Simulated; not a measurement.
# NaScO2, r2SCAN: a self-consistent calculation at fixed positions

Program: an electronic-structure code (development build), plane waves with its own PAW datasets. The cell matches entry 1537430 of the Crystallography Open Database, at 1.012 times its volume per atom.

## Input

Lengths are in Å, energies in eV and positions fractional. Keys for the starting density, mixing and convergence are left out.

```yaml
crystal:
  lattice:
    - [3.178389, 0.0, 0.0]
    - [-1.589195, 2.752569, 0.0]
    - [0.0, -1.835043, 5.444553]
  atoms:
    - { symbol: Na, position: [0.5, 0.0, 0.5] }
    - { symbol: Sc, position: [0.0, 0.0, 0.0] }
    - { symbol: O, position: [0.262, 0.524, 0.786] }
    - { symbol: O, position: [0.738, 0.476, 0.214] }
kpoints:
  mp_grid: { grid: [7, 7, 4], shift: [0.0, 0.0, 0.0] }
magnetization:
  spin_polarized: false
scf:
  occupations: { method: fermi_dirac }
  lower_state_search: "off"
hamiltonian:
  pseudopotentials: { kind: paw }
  xc: r2scan
basis:
  ecutwfc: 500
```

## Result

- Free energy: -4773.5750 eV per cell, -1193.3938 eV per atom (its zero depends on the PAW datasets)
- Energy extrapolated to zero smearing: -4773.5750 eV per cell
- Valence electrons: 32
- k-points at the start of the run: 60
- Spin: not polarised

Electrons near each atom are the smooth valence density's integral over a sphere (radii in Å: Na 1.40, Sc 1.40, O 0.95). The spheres may overlap, only waves up to 11 Å⁻¹ are summed, and the values aren't ionic charges.

| Atom | Electrons |
|---|---|
| Na 1 | 8.47 |
| Sc 2 | 9.86 |
| O 3 | 5.73 |
| O 4 | 5.73 |

Long-wave Fourier components of the smooth valence density, as its integral over the cell times exp(-iG·r), in electrons:

| h k l | d, Å | Re | Im |
|---|---|---|---|
| 0 0 1 | 5.445 | 3.41 | 0.00 |
| 0 0 2 | 2.722 | 4.50 | 0.00 |
| 0 1 -1 | 2.714 | -1.32 | 0.00 |
| 1 0 0 | 2.714 | -1.32 | 0.00 |
| 1 -1 0 | 2.714 | -1.32 | 0.00 |
| 1 0 -1 | 2.608 | 3.65 | 0.00 |
| 0 1 0 | 2.608 | 3.65 | 0.00 |
| 1 -1 1 | 2.608 | 3.65 | 0.00 |
| 0 1 -2 | 2.282 | 17.6 | 0.00 |
| 1 0 1 | 2.282 | 17.6 | 0.00 |
| 1 -1 -1 | 2.282 | 17.6 | 0.00 |
| 0 1 1 | 2.105 | -3.60 | 0.00 |
| 1 0 -2 | 2.105 | -3.60 | 0.00 |
| 1 -1 2 | 2.105 | -3.60 | 0.00 |

This state isn't known to be the ground state.
